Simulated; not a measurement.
# Mn2As2V, r2SCAN: a self-consistent calculation at fixed positions

Program: an electronic-structure code (development build), plane waves with its own PAW datasets. The cell is a crystal's, with a point defect. It was generated, and needn't be a real material.

## Input

Lengths are in Å, energies in eV and positions fractional. Keys for the starting density, mixing and convergence are left out.

```yaml
crystal:
  lattice:
    - [4.340663, -0.013938, 0.001674]
    - [-0.013938, 4.398543, 0.014622]
    - [0.002426, 0.021194, 6.310589]
  atoms:
    - { symbol: Mn, position: [0.995761, 0.99488, 0.995638] }
    - { symbol: Mn, position: [0.5097, 0.496845, 0.001548] }
    - { symbol: As, position: [0.994754, 0.500682, 0.749996] }
    - { symbol: As, position: [0.505694, 0.999565, 0.239287] }
    - { symbol: V, position: [0.488971, 0.498013, 0.498999] }
kpoints:
  mp_grid: { grid: [4, 4, 3], shift: [0.0, 0.0, 0.5] }
magnetization:
  spin_polarized: false
scf:
  occupations: { method: fermi_dirac }
  lower_state_search: "off"
hamiltonian:
  pseudopotentials: { kind: paw }
  xc: r2scan
basis:
  ecutwfc: 500
```

## Result

- Free energy: -20448.3062 eV per cell, -4089.6612 eV per atom (its zero depends on the PAW datasets)
- Energy extrapolated to zero smearing: -20448.0412 eV per cell
- Valence electrons: 73
- k-points at the start of the run: 26
- Spin: not polarised

Electrons near each atom are the smooth valence density's integral over a sphere (radii in Å: Mn 1.40, As 1.40, V 1.40). The spheres may overlap, only waves up to 11 Å⁻¹ are summed, and the values aren't ionic charges.

| Atom | Electrons |
|---|---|
| Mn 1 | 14.04 |
| Mn 2 | 14.08 |
| As 3 | 14.06 |
| As 4 | 14.05 |
| V 5 | 11.62 |

Long-wave Fourier components of the smooth valence density, as its integral over the cell times exp(-iG·r), in electrons:

| h k l | d, Å | Re | Im |
|---|---|---|---|
| 0 0 1 | 6.311 | 16.7 | 0.20 |
| 0 1 0 | 4.398 | -10.2 | 0.12 |
| 1 0 0 | 4.341 | -10.1 | 1.23 |
| 0 1 1 | 3.620 | 9.94 | -21.6 |
| 0 1 -1 | 3.597 | 9.97 | 22.1 |
| 1 0 1 | 3.578 | 8.42 | 24.4 |
| 1 0 -1 | 3.575 | 8.36 | -21.0 |
| 0 0 2 | 3.155 | 9.15 | -0.93 |
| 1 -1 0 | 3.099 | 9.01 | -0.42 |
| 1 1 0 | 3.080 | 8.97 | 0.92 |
| 1 -1 -1 | 2.787 | 10.5 | -1.37 |
| 1 -1 1 | 2.777 | 11.9 | -1.18 |
| 1 1 1 | 2.773 | 11.8 | -0.34 |
| 1 1 -1 | 2.762 | 10.6 | -0.53 |

This state isn't known to be the ground state.
